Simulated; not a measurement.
# H4Ca2, r2SCAN: a self-consistent calculation at fixed positions

Program: an electronic-structure code (development build), plane waves with its own PAW datasets. The cell is a known structure type with other elements put in, then strained and with its atoms displaced. It was generated, and needn't be a real material.

## Input

Lengths are in Å, energies in eV and positions fractional. Keys for the starting density, mixing and convergence are left out.

```yaml
crystal:
  lattice:
    - [5.071719, -0.006713, -0.008795]
    - [-0.007005, 5.200573, 0.003179]
    - [-0.0058, 0.002009, 3.282609]
  atoms:
    - { symbol: H, position: [0.297103, 0.382402, 0.947305] }
    - { symbol: H, position: [0.739427, 0.670708, 0.929488] }
    - { symbol: H, position: [0.816422, 0.187453, 0.466732] }
    - { symbol: H, position: [0.220481, 0.849715, 0.526687] }
    - { symbol: Ca, position: [0.963023, 0.994243, 0.071849] }
    - { symbol: Ca, position: [0.477086, 0.496352, 0.483994] }
kpoints:
  mp_grid: { grid: [4, 4, 6], shift: [0.0, 0.0, 0.0] }
magnetization:
  spin_polarized: false
scf:
  occupations: { method: fermi_dirac, width: 0.0488 }
  lower_state_search: "off"
hamiltonian:
  pseudopotentials: { kind: paw }
  xc: r2scan
basis:
  ecutwfc: 500
```

## Result

- Free energy: -3709.2196 eV per cell, -618.2033 eV per atom (its zero depends on the PAW datasets)
- Energy extrapolated to zero smearing: -3709.2196 eV per cell
- Valence electrons: 24
- k-points at the start of the run: 52
- Spin: not polarised

Electrons near each atom are the smooth valence density's integral over a sphere (radii in Å: H 0.66, Ca 1.40). The spheres may overlap, only waves up to 11 Å⁻¹ are summed, and the values aren't ionic charges.

| Atom | Electrons |
|---|---|
| H 1 | 0.72 |
| H 2 | 0.69 |
| H 3 | 0.73 |
| H 4 | 0.68 |
| Ca 5 | 8.57 |
| Ca 6 | 8.55 |

Long-wave Fourier components of the smooth valence density, as the integral over the cell of the density times exp(-iG·r), in electrons:

| h k l | d, Å | Re | Im |
|---|---|---|---|
| 0 1 0 | 5.201 | -0.29 | 0.20 |
| 1 0 0 | 5.072 | 0.12 | 0.63 |
| 1 -1 0 | 3.636 | 13.1 | 2.12 |
| 1 1 0 | 3.626 | 13.2 | 2.69 |
| 0 0 1 | 3.283 | -0.65 | -2.54 |
| 0 1 1 | 2.777 | 7.96 | -1.55 |
| 0 1 -1 | 2.774 | 8.60 | 2.59 |
| 1 0 -1 | 2.760 | 8.39 | 3.65 |
| 1 0 1 | 2.751 | 9.61 | 0.01 |
| 0 2 0 | 2.600 | 8.87 | 0.89 |
| 2 0 0 | 2.536 | 6.54 | 4.16 |
| 1 -1 -1 | 2.441 | 1.07 | 2.32 |
| 1 1 -1 | 2.436 | -3.31 | 3.75 |
| 1 -1 1 | 2.432 | 2.33 | -1.62 |

This state isn't known to be the ground state.
